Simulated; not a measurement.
# PSnAg2S4Se, PBE: a self-consistent calculation at fixed positions

Program: an electronic-structure code (development build), plane waves with its own PAW datasets. The cell is a crystal's, with a point defect. It was generated, and needn't be a real material.

## Input

Lengths are in Å, energies in eV and positions fractional. Keys for the starting density, mixing and convergence are left out.

```yaml
crystal:
  lattice:
    - [-3.582937, 4.116238, 3.423317]
    - [3.628936, -4.086831, 3.436323]
    - [3.562301, 4.068712, -3.388492]
  atoms:
    - { symbol: P, position: [0.035915, 0.017381, 0.064157] }
    - { symbol: Sn, position: [0.521839, 0.980891, 0.479349] }
    - { symbol: Ag, position: [0.184464, 0.47202, 0.69024] }
    - { symbol: Ag, position: [0.736673, 0.493401, 0.27126] }
    - { symbol: S, position: [0.529114, 0.395718, 0.527225] }
    - { symbol: S, position: [0.808498, 0.964036, 0.429418] }
    - { symbol: S, position: [0.462123, 0.99033, 0.816396] }
    - { symbol: S, position: [0.167685, 0.57104, 0.099846] }
    - { symbol: Se, position: [0.608916, 0.636045, 0.028443] }
kpoints:
  mp_grid: { grid: [4, 4, 4], shift: [0.5, 0.5, 0.5] }
magnetization:
  spin_polarized: false
scf:
  occupations: { method: fermi_dirac }
  lower_state_search: "off"
hamiltonian:
  pseudopotentials: { kind: paw }
  xc: pbe
basis:
  ecutwfc: 420
```

## Result

- Free energy: -31031.9100 eV per cell, -3447.9900 eV per atom (its zero depends on the PAW datasets)
- Energy extrapolated to zero smearing: -31031.8326 eV per cell
- Valence electrons: 97
- k-points at the start of the run: 32
- Spin: not polarised

Electrons near each atom are the smooth valence density's integral over a sphere (radii in Å: P 1.39, Sn 1.40, Ag 1.40, S 1.32, Se 1.40). The spheres may overlap, only waves up to 11 Å⁻¹ are summed, and the values aren't ionic charges.

| Atom | Electrons |
|---|---|
| P 1 | 3.79 |
| Sn 2 | 12.94 |
| Ag 3 | 18.01 |
| Ag 4 | 18.21 |
| S 5 | 5.25 |
| S 6 | 5.91 |
| S 7 | 5.35 |
| S 8 | 5.24 |
| Se 9 | 15.20 |

Long-wave Fourier components of the smooth valence density, as its integral over the cell times exp(-iG·r), in electrons:

| h k l | d, Å | Re | Im |
|---|---|---|---|
| 1 -1 0 | 5.416 | 0.29 | 6.58 |
| 0 0 1 | 5.388 | -5.59 | -5.92 |
| 1 0 0 | 5.279 | -18.4 | 10.8 |
| 0 1 -1 | 5.235 | -16.3 | 9.01 |
| 0 1 0 | 4.997 | -25.3 | 8.24 |
| 1 0 -1 | 4.930 | -27.1 | -1.13 |
| 1 -1 1 | 4.092 | -7.02 | -10.7 |
| 1 -1 -1 | 3.595 | 39.0 | 4.89 |
| 1 1 -1 | 3.429 | 31.7 | -5.82 |
| 1 0 1 | 3.170 | 27.2 | 6.49 |
| 2 -1 0 | 3.164 | 23.0 | 19.9 |
| 1 -2 1 | 3.162 | 27.2 | -17.5 |
| 0 1 -2 | 3.134 | 20.2 | -6.21 |
| 1 -2 0 | 2.982 | -9.06 | -2.48 |

This state isn't known to be the ground state.
